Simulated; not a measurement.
# CdCe, PBE: a self-consistent calculation at fixed positions

Program: an electronic-structure code (development build), plane waves with its own PAW datasets. The cell matches entry 9008810 of the Crystallography Open Database, at 0.992 times its volume per atom.

## Input

Lengths are in Å, energies in eV and positions fractional. Keys for the starting density, mixing and convergence are left out.

```yaml
crystal:
  lattice:
    - [3.849934, 0.0, 0.0]
    - [0.0, 3.849934, 0.0]
    - [0.0, 0.0, 3.849934]
  atoms:
    - { symbol: Cd, position: [0.0, 0.0, 0.0] }
    - { symbol: Ce, position: [0.5, 0.5, 0.5] }
kpoints:
  mp_grid: { grid: [5, 5, 5], shift: [0.5, 0.5, 0.5] }
magnetization:
  spin_polarized: false
scf:
  occupations: { method: fermi_dirac }
  lower_state_search: "off"
hamiltonian:
  pseudopotentials: { kind: paw }
  xc: pbe
basis:
  ecutwfc: 420
```

## Result

- Free energy: -14830.3854 eV per cell, -7415.1927 eV per atom (its zero depends on the PAW datasets)
- Energy extrapolated to zero smearing: -14830.2390 eV per cell
- Valence electrons: 32
- k-points at the start of the run: 10
- Spin: not polarised

Electrons near each atom are the smooth valence density's integral over a sphere (radii in Å: Cd 1.40, Ce 1.40). The spheres may overlap, only waves up to 11 Å⁻¹ are summed, and the values aren't ionic charges.

| Atom | Electrons |
|---|---|
| Cd 1 | 18.81 |
| Ce 2 | 9.30 |

Long-wave Fourier components of the smooth valence density, as its integral over the cell times exp(-iG·r), in electrons:

| h k l | d, Å | Re | Im |
|---|---|---|---|
| 0 0 1 | 3.850 | 9.11 | 0.00 |
| 0 1 0 | 3.850 | 9.11 | 0.00 |
| 1 0 0 | 3.850 | 9.11 | 0.00 |
| 0 1 1 | 2.722 | 16.3 | 0.00 |
| 0 1 -1 | 2.722 | 16.3 | 0.00 |
| 1 0 1 | 2.722 | 16.3 | 0.00 |
| 1 0 -1 | 2.722 | 16.3 | 0.00 |
| 1 1 0 | 2.722 | 16.3 | 0.00 |
| 1 -1 0 | 2.722 | 16.3 | 0.00 |
| 1 1 1 | 2.223 | 7.97 | 0.00 |
| 1 1 -1 | 2.223 | 7.97 | 0.00 |
| 1 -1 1 | 2.223 | 7.97 | 0.00 |
| 1 -1 -1 | 2.223 | 7.97 | 0.00 |
| 0 0 2 | 1.925 | 10.1 | 0.00 |

This state isn't known to be the ground state.
